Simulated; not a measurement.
# Pd4La2F8C2, a composed functional: a self-consistent calculation at fixed positions

Program: an electronic-structure code (development build), plane waves with its own PAW datasets. The cell is a stack of two films. It was generated, and needn't be a real material.

## Input

Lengths are in Å, energies in eV and positions fractional. Keys for the starting density, mixing and convergence are left out.

```yaml
crystal:
  lattice:
    - [6.778258, -0.022197, 0.08459]
    - [1.341221, 4.009839, 0.026346]
    - [0.155313, 0.029129, 12.386373]
  atoms:
    - { symbol: Pd, position: [0.960608, 0.158595, 0.189056] }
    - { symbol: Pd, position: [0.268288, 0.96458, 0.46074] }
    - { symbol: Pd, position: [0.837718, 0.708371, 0.062936] }
    - { symbol: Pd, position: [0.149804, 0.497449, 0.344803] }
    - { symbol: La, position: [0.392609, 0.406262, 0.126792] }
    - { symbol: La, position: [0.678598, 0.239914, 0.399438] }
    - { symbol: F, position: [0.929055, 0.149615, 0.919054] }
    - { symbol: F, position: [0.202258, 0.037412, 0.858329] }
    - { symbol: F, position: [0.708487, 0.977945, 0.661297] }
    - { symbol: F, position: [0.42291, 0.126999, 0.727409] }
    - { symbol: C, position: [0.074629, 0.271114, 0.906919] }
    - { symbol: C, position: [0.585509, 0.858556, 0.69683] }
    - { symbol: F, position: [0.021129, 0.476002, 0.794046] }
    - { symbol: F, position: [0.089612, 0.944005, 0.60748] }
    - { symbol: F, position: [0.612322, 0.693263, 0.782226] }
    - { symbol: F, position: [0.518424, 0.734798, 0.602224] }
kpoints:
  mp_grid: { grid: [3, 5, 2], shift: [0.0, 0.0, 0.0] }
magnetization:
  spin_polarized: false
scf:
  occupations: { method: cold, width: 0.014 }
  lower_state_search: "off"
hamiltonian:
  pseudopotentials: { kind: paw }
  xc:
    exchange: { pbe: { weight: 1.0, kappa: 1.265, mu: 0.118 } }
    correlation: { pbe: { weight: 1.0, beta: 0.0322 } }
basis:
  ecutwfc: 420
```

## Result

- Free energy: -46877.7107 eV per cell, -2929.8569 eV per atom (its zero depends on the PAW datasets)
- Energy extrapolated to zero smearing: -46877.7104 eV per cell
- Valence electrons: 158
- k-points at the start of the run: 16
- Spin: not polarised

Electrons near each atom are the smooth valence density's integral over a sphere (radii in Å: Pd 1.40, La 1.40, F 0.96, C 1.06). The spheres may overlap, only waves up to 11 Å⁻¹ are summed, and the values aren't ionic charges.

| Atom | Electrons |
|---|---|
| Pd 1 | 17.03 |
| Pd 2 | 17.04 |
| Pd 3 | 16.98 |
| Pd 4 | 17.08 |
| La 5 | 8.03 |
| La 6 | 8.03 |
| F 7 | 6.97 |
| F 8 | 7.00 |
| F 9 | 7.08 |
| F 10 | 6.88 |
| C 11 | 5.68 |
| C 12 | 7.07 |
| F 13 | 6.67 |
| F 14 | 6.57 |
| F 15 | 6.96 |
| F 16 | 6.80 |

Long-wave Fourier components of the smooth valence density, as its integral over the cell times exp(-iG·r), in electrons:

| h k l | d, Å | Re | Im |
|---|---|---|---|
| 0 0 1 | 12.383 | -5.17 | -5.98 |
| 1 0 0 | 6.434 | 23.5 | -8.90 |
| 0 0 2 | 6.192 | -7.11 | -1.81 |
| 1 0 1 | 5.762 | 15.5 | 3.31 |
| 1 0 -1 | 5.658 | 27.2 | 45.0 |
| 1 0 2 | 4.512 | 25.8 | 6.88 |
| 1 0 -2 | 4.413 | -26.5 | -12.2 |
| 0 0 3 | 4.128 | -4.56 | -22.4 |
| 1 1 0 | 4.019 | -12.1 | -17.4 |
| 0 1 0 | 4.014 | 17.0 | -1.99 |
| 1 1 1 | 3.844 | 6.97 | -11.2 |
| 0 1 1 | 3.824 | -26.4 | 11.7 |
| 0 1 -1 | 3.813 | 0.11 | -23.3 |
| 1 1 -1 | 3.802 | -23.4 | 15.9 |

This state isn't known to be the ground state.
